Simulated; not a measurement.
# Pt6C3Ce3, a composed functional: a self-consistent calculation at fixed positions

Program: an electronic-structure code (development build), plane waves with its own PAW datasets. The cell is a known structure type with other elements put in, at an estimated volume. It was generated, and needn't be a real material.

## Input

Lengths are in Å, energies in eV and positions fractional. Keys for the starting density, mixing and convergence are left out.

```yaml
crystal:
  lattice:
    - [5.526681, 0.0, 0.0]
    - [-2.763341, 4.78625, 0.0]
    - [0.0, 0.0, 7.938979]
  atoms:
    - { symbol: Pt, position: [0.15128, 0.30256, 0.0] }
    - { symbol: Pt, position: [0.84872, 0.15128, 0.33333] }
    - { symbol: Pt, position: [0.69744, 0.84872, 0.66667] }
    - { symbol: Pt, position: [0.84872, 0.69744, 0.0] }
    - { symbol: Pt, position: [0.15128, 0.84872, 0.33333] }
    - { symbol: Pt, position: [0.30256, 0.15128, 0.66667] }
    - { symbol: C, position: [0.5, 0.0, 0.5] }
    - { symbol: C, position: [0.5, 0.5, 0.83333] }
    - { symbol: C, position: [0.0, 0.5, 0.16667] }
    - { symbol: Ce, position: [0.5, 0.0, 0.0] }
    - { symbol: Ce, position: [0.5, 0.5, 0.33333] }
    - { symbol: Ce, position: [0.0, 0.5, 0.66667] }
kpoints:
  mp_grid: { grid: [4, 4, 3], shift: [0.0, 0.0, 0.5] }
magnetization:
  spin_polarized: false
scf:
  occupations: { method: fermi_dirac }
  lower_state_search: "off"
hamiltonian:
  pseudopotentials: { kind: paw }
  xc: { exchange: { rpw86: 0.6, pbe: 0.4 }, correlation: lyp }
total_charge: 1
basis:
  ecutwfc: 420
```

## Result

- Free energy: -95928.9280 eV per cell, -7994.0773 eV per atom (its zero depends on the PAW datasets)
- Energy extrapolated to zero smearing: -95928.5587 eV per cell
- Valence electrons: 155
- k-points at the start of the run: 8
- Spin: not polarised

Electrons near each atom are the smooth valence density's integral over a sphere (radii in Å: Pt 1.40, C 1.06, Ce 1.40). The spheres may overlap, only waves up to 11 Å⁻¹ are summed, and the values aren't ionic charges.

| Atom | Electrons |
|---|---|
| Pt 1 | 17.06 |
| Pt 2 | 17.06 |
| Pt 3 | 17.06 |
| Pt 4 | 17.06 |
| Pt 5 | 17.06 |
| Pt 6 | 17.06 |
| C 7 | 3.77 |
| C 8 | 3.77 |
| C 9 | 3.77 |
| Ce 10 | 9.29 |
| Ce 11 | 9.29 |
| Ce 12 | 9.29 |

Long-wave Fourier components of the smooth valence density, as its integral over the cell times exp(-iG·r), in electrons:

| h k l | d, Å | Re | Im |
|---|---|---|---|
| 0 1 0 | 4.786 | 13.4 | 0.00 |
| 1 0 0 | 4.786 | 13.4 | 0.00 |
| 1 -1 0 | 4.786 | 13.4 | 0.00 |
| 1 0 1 | 4.099 | 8.38 | -14.5 |
| 1 0 -1 | 4.099 | 8.38 | 14.5 |
| 1 -1 1 | 4.099 | 8.38 | 14.5 |
| 1 -1 -1 | 4.099 | 8.38 | -14.5 |
| 0 1 1 | 4.099 | -16.8 | 0.00 |
| 0 1 -1 | 4.099 | -16.8 | 0.00 |
| 0 1 2 | 3.055 | -5.90 | 0.00 |
| 0 1 -2 | 3.055 | -5.90 | 0.00 |
| 1 0 2 | 3.055 | 2.95 | 5.11 |
| 1 0 -2 | 3.055 | 2.95 | -5.11 |
| 1 -1 2 | 3.055 | 2.95 | -5.11 |

This state isn't known to be the ground state.
